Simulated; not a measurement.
# Pb2Bi2Cl, r2SCAN: a self-consistent calculation at fixed positions

Program: an electronic-structure code (development build), plane waves with its own PAW datasets. The cell is a known structure type with other elements put in, then strained and with its atoms displaced. It was generated, and needn't be a real material.

## Input

Lengths are in Å, energies in eV and positions fractional. Keys for the starting density, mixing and convergence are left out.

```yaml
crystal:
  lattice:
    - [-0.015884, 4.350531, -0.024028]
    - [4.374132, -0.015884, -0.041793]
    - [2.248601, 2.207267, -7.341412]
  atoms:
    - { symbol: Pb, position: [0.128168, 0.155605, 0.695671] }
    - { symbol: Pb, position: [0.840056, 0.847439, 0.29258] }
    - { symbol: Bi, position: [0.746368, 0.234284, 0.504514] }
    - { symbol: Bi, position: [0.2457, 0.742775, 0.516651] }
    - { symbol: Cl, position: [0.479417, 0.485287, 0.991388] }
kpoints:
  mp_grid: { grid: [4, 4, 3], shift: [0.0, 0.5, 0.0] }
magnetization:
  spin_polarized: false
scf:
  occupations: { method: fermi_dirac, width: 0.0209 }
  lower_state_search: "off"
hamiltonian:
  pseudopotentials: { kind: paw }
  xc: r2scan
basis:
  ecutwfc: 500
```

## Result

- Free energy: -49739.5059 eV per cell, -9947.9012 eV per atom (its zero depends on the PAW datasets)
- Energy extrapolated to zero smearing: -49739.5035 eV per cell
- Valence electrons: 65
- k-points at the start of the run: 24
- Spin: not polarised

Electrons near each atom are the smooth valence density's integral over a sphere (radii in Å: Pb 1.40, Bi 1.40, Cl 1.28). The spheres may overlap, only waves up to 11 Å⁻¹ are summed, and the values aren't ionic charges.

| Atom | Electrons |
|---|---|
| Pb 1 | 12.59 |
| Pb 2 | 12.34 |
| Bi 3 | 13.43 |
| Bi 4 | 13.43 |
| Cl 5 | 6.14 |

Long-wave Fourier components of the smooth valence density, as its integral over the cell times exp(-iG·r), in electrons:

| h k l | d, Å | Re | Im |
|---|---|---|---|
| 0 0 1 | 7.307 | -27.2 | 1.83 |
| 0 1 1 | 4.212 | 5.74 | -0.41 |
| 1 0 1 | 4.182 | 6.78 | 0.55 |
| 0 1 0 | 4.168 | 6.63 | -0.54 |
| 1 0 0 | 4.157 | 7.07 | 0.55 |
| 0 0 2 | 3.654 | 8.77 | -3.07 |
| 0 1 2 | 3.286 | -17.5 | -1.87 |
| 1 0 2 | 3.263 | -20.5 | -3.47 |
| 1 0 -1 | 3.227 | -19.7 | -1.33 |
| 0 1 -1 | 3.224 | -19.1 | 0.57 |
| 1 -1 0 | 3.096 | 2.66 | 2.59 |
| 1 1 1 | 3.073 | 2.52 | 2.44 |
| 1 -1 -1 | 2.856 | 14.8 | -0.04 |
| 1 1 2 | 2.854 | 13.7 | -0.18 |

This state isn't known to be the ground state.
